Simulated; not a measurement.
# Ca4Si24Ge, PBEsol: a self-consistent calculation at fixed positions

Program: an electronic-structure code (development build), plane waves with its own PAW datasets. The cell is a crystal's, with a point defect. It was generated, and needn't be a real material.

## Input

Lengths are in Å, energies in eV and positions fractional. Keys for the starting density, mixing and convergence are left out.

```yaml
crystal:
  lattice:
    - [10.340454, 0.214657, 0.101325]
    - [0.214657, 10.340955, -0.128393]
    - [0.050663, -0.064197, 5.204206]
  atoms:
    - { symbol: Ca, position: [0.248851, 0.251163, 0.504315] }
    - { symbol: Ca, position: [0.249207, 0.754378, 0.50275] }
    - { symbol: Ca, position: [0.7459, 0.250804, 0.520273] }
    - { symbol: Ca, position: [0.753493, 0.744474, 0.509129] }
    - { symbol: Si, position: [0.001565, 0.006848, 0.293953] }
    - { symbol: Si, position: [0.992868, 0.500379, 0.290108] }
    - { symbol: Si, position: [0.498625, 0.998646, 0.29935] }
    - { symbol: Si, position: [0.498595, 0.494869, 0.290428] }
    - { symbol: Si, position: [0.993235, 0.002204, 0.708118] }
    - { symbol: Si, position: [0.996422, 0.49867, 0.705489] }
    - { symbol: Si, position: [0.494185, 0.998526, 0.70442] }
    - { symbol: Si, position: [0.503924, 0.498131, 0.703809] }
    - { symbol: Si, position: [0.143267, 0.001047, 0.009786] }
    - { symbol: Si, position: [0.151119, 0.498519, 0.000772] }
    - { symbol: Si, position: [0.645675, 0.998366, 0.993384] }
    - { symbol: Si, position: [0.643012, 0.499335, 0.004308] }
    - { symbol: Si, position: [0.355845, 0.010519, 0.013029] }
    - { symbol: Si, position: [0.357055, 0.498738, 0.990254] }
    - { symbol: Si, position: [0.847783, 0.990632, 0.9981] }
    - { symbol: Si, position: [0.863731, 0.501506, 0.004989] }
    - { symbol: Si, position: [0.994434, 0.148946, 0.998971] }
    - { symbol: Si, position: [0.003584, 0.646679, 0.001038] }
    - { symbol: Si, position: [0.493999, 0.143944, 0.011205] }
    - { symbol: Si, position: [0.499217, 0.645628, 0.014395] }
    - { symbol: Si, position: [0.002753, 0.348623, 0.9949] }
    - { symbol: Si, position: [0.999697, 0.854473, 0.996927] }
    - { symbol: Si, position: [0.498215, 0.35238, 0.008081] }
    - { symbol: Si, position: [0.494635, 0.854314, 0.011305] }
    - { symbol: Ge, position: [0.989461, 0.686051, 0.6035] }
kpoints:
  mp_grid: { grid: [2, 2, 4], shift: [0.5, 0.0, 0.0] }
magnetization:
  spin_polarized: false
scf:
  occupations: { method: gaussian, width: 0.045 }
  lower_state_search: "off"
hamiltonian:
  pseudopotentials: { kind: paw }
  xc: pbesol
basis:
  ecutwfc: 420
```

## Result

- Free energy: -26303.6807 eV per cell, -907.0235 eV per atom (its zero depends on the PAW datasets)
- Energy extrapolated to zero smearing: -26303.6724 eV per cell
- Valence electrons: 150
- k-points at the start of the run: 8
- Spin: not polarised

Electrons near each atom are the smooth valence density's integral over a sphere (radii in Å: Ca 1.40, Si 1.40, Ge 1.40). The spheres may overlap, only waves up to 11 Å⁻¹ are summed, and the values aren't ionic charges.

| Atom | Electrons |
|---|---|
| Ca 1 | 8.24 |
| Ca 2 | 8.31 |
| Ca 3 | 8.24 |
| Ca 4 | 8.42 |
| Si 5 | 4.44 |
| Si 6 | 4.61 |
| Si 7 | 4.54 |
| Si 8 | 4.58 |
| Si 9 | 4.42 |
| Si 10 | 4.97 |
| Si 11 | 4.40 |
| Si 12 | 4.40 |
| Si 13 | 4.44 |
| Si 14 | 4.34 |
| Si 15 | 4.42 |
| Si 16 | 4.45 |
| Si 17 | 4.61 |
| Si 18 | 4.58 |
| Si 19 | 4.44 |
| Si 20 | 4.68 |
| Si 21 | 4.47 |
| Si 22 | 4.89 |
| Si 23 | 4.57 |
| Si 24 | 4.47 |
| Si 25 | 4.47 |
| Si 26 | 4.54 |
| Si 27 | 4.54 |
| Si 28 | 4.43 |
| Ge 29 | 13.85 |

Long-wave Fourier components of the smooth valence density, as its integral over the cell times exp(-iG·r), in electrons:

| h k l | d, Å | Re | Im |
|---|---|---|---|
| 1 0 0 | 10.332 | 13.5 | 0.75 |
| 0 1 0 | 10.332 | -5.37 | 11.9 |
| 1 1 0 | 7.464 | -6.39 | 11.7 |
| 1 -1 0 | 7.157 | -4.01 | -13.2 |
| 0 0 1 | 5.202 | -3.76 | 8.30 |
| 2 0 0 | 5.166 | 18.4 | 2.59 |
| 0 2 0 | 5.166 | -2.67 | -8.65 |
| 2 1 0 | 4.700 | -6.77 | 10.2 |
| 1 2 0 | 4.700 | -7.61 | -9.16 |
| 0 1 -1 | 4.694 | 9.79 | -5.90 |
| 1 0 1 | 4.685 | -11.2 | 7.03 |
| 1 0 -1 | 4.609 | -7.56 | -8.69 |
| 0 1 1 | 4.600 | -2.26 | -11.8 |
| 2 -1 0 | 4.545 | -2.72 | -10.6 |

This state isn't known to be the ground state.
